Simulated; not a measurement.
# P9Ag9Ca9, r2SCAN: a self-consistent calculation at fixed positions

Program: an electronic-structure code (development build), plane waves with its own PAW datasets. The cell is a slab in vacuum. It was generated, and needn't be a real material.

## Input

Lengths are in Å, energies in eV and positions fractional. Keys for the starting density, mixing and convergence are left out.

```yaml
crystal:
  lattice:
    - [4.19015, 0.0, 0.0]
    - [0.113797, -6.759739, 0.0]
    - [0.0, 0.0, 34.26240623]
  atoms:
    - { symbol: P, position: [0.993819, 0.540295, 0.31477214] }
    - { symbol: P, position: [0.963682, 0.115989, 0.49267351] }
    - { symbol: P, position: [0.838765, 0.596156, 0.67453009] }
    - { symbol: P, position: [0.953955, 0.087388, 0.37853039] }
    - { symbol: P, position: [0.889149, 0.579708, 0.56437167] }
    - { symbol: P, position: [0.813415, 0.09007, 0.74071175] }
    - { symbol: Ag, position: [0.951178, 0.457345, 0.3865898] }
    - { symbol: Ag, position: [0.938315, 0.931386, 0.56664298] }
    - { symbol: Ag, position: [0.79766, 0.493128, 0.75191468] }
    - { symbol: Ag, position: [0.990173, 0.297946, 0.25814678] }
    - { symbol: Ag, position: [0.967809, 0.790841, 0.43928789] }
    - { symbol: Ag, position: [0.854153, 0.386254, 0.62497475] }
    - { symbol: Ag, position: [0.905365, 0.935708, 0.30884049] }
    - { symbol: Ag, position: [0.96984, 0.478322, 0.48252592] }
    - { symbol: Ag, position: [0.869756, 0.006591, 0.67142459] }
    - { symbol: Ca, position: [0.438128, 0.290851, 0.32435714] }
    - { symbol: Ca, position: [0.405451, 0.795907, 0.52086126] }
    - { symbol: Ca, position: [0.293879, 0.328422, 0.69411292] }
    - { symbol: Ca, position: [0.492112, 0.694413, 0.24808532] }
    - { symbol: Ca, position: [0.458836, 0.191595, 0.43674964] }
    - { symbol: Ca, position: [0.324276, 0.745281, 0.62128803] }
    - { symbol: Ca, position: [0.423846, 0.762382, 0.35720004] }
    - { symbol: Ca, position: [0.390391, 0.265615, 0.55171841] }
    - { symbol: Ca, position: [0.357691, 0.801182, 0.72920928] }
    - { symbol: P, position: [0.433732, 0.034821, 0.2614036] }
    - { symbol: P, position: [0.416863, 0.576914, 0.43838542] }
    - { symbol: P, position: [0.310935, 0.08711, 0.62208497] }
kpoints:
  mp_grid: { grid: [4, 3, 1], shift: [0.5, 0.5, 0.0] }
magnetization:
  spin_polarized: false
scf:
  occupations: { method: fermi_dirac }
  lower_state_search: "off"
hamiltonian:
  pseudopotentials: { kind: paw }
  xc: r2scan
efield:
  axis: 3
  dipole_correction: true
basis:
  ecutwfc: 500
```

## Result

- Free energy: -91676.3079 eV per cell, -3395.4188 eV per atom (its zero depends on the PAW datasets)
- Energy extrapolated to zero smearing: -91676.2483 eV per cell
- Valence electrons: 306
- k-points at the start of the run: 6
- Spin: not polarised

Electrons near each atom are the smooth valence density's integral over a sphere (radii in Å: P 1.39, Ag 1.40, Ca 1.40). The spheres may overlap, only waves up to 11 Å⁻¹ are summed, and the values aren't ionic charges.

| Atom | Electrons |
|---|---|
| P 1 | 4.68 |
| P 2 | 4.54 |
| P 3 | 4.80 |
| P 4 | 4.52 |
| P 5 | 4.68 |
| P 6 | 4.42 |
| Ag 7 | 18.19 |
| Ag 8 | 18.30 |
| Ag 9 | 18.00 |
| Ag 10 | 18.07 |
| Ag 11 | 18.21 |
| Ag 12 | 18.35 |
| Ag 13 | 18.18 |
| Ag 14 | 18.23 |
| Ag 15 | 18.21 |
| Ca 16 | 8.64 |
| Ca 17 | 8.53 |
| Ca 18 | 8.54 |
| Ca 19 | 8.56 |
| Ca 20 | 8.55 |
| Ca 21 | 8.78 |
| Ca 22 | 8.50 |
| Ca 23 | 8.50 |
| Ca 24 | 8.45 |
| P 25 | 4.60 |
| P 26 | 4.68 |
| P 27 | 4.69 |

Long-wave Fourier components of the smooth valence density, as its integral over the cell times exp(-iG·r), in electrons:

| h k l | d, Å | Re | Im |
|---|---|---|---|
| 0 0 1 | 34.262 | -175 | -1.56 |
| 0 0 2 | 17.131 | -28.3 | -0.52 |
| 0 0 3 | 11.421 | 56.2 | 2.24 |
| 0 0 4 | 8.566 | 21.1 | 3.59 |
| 0 0 5 | 6.853 | -20.6 | -14.6 |
| 0 1 0 | 6.760 | -13.9 | 0.30 |
| 0 1 1 | 6.632 | 3.28 | -9.24 |
| 0 1 -1 | 6.632 | 6.95 | -5.83 |
| 0 1 2 | 6.288 | -8.45 | -0.27 |
| 0 1 -2 | 6.288 | 6.71 | 33.2 |
| 0 1 3 | 5.817 | 27.0 | 19.2 |
| 0 1 -3 | 5.817 | 0.86 | -41.9 |
| 0 0 6 | 5.710 | -29.1 | 17.8 |
| 0 1 4 | 5.306 | -9.56 | -17.7 |

This state isn't known to be the ground state.
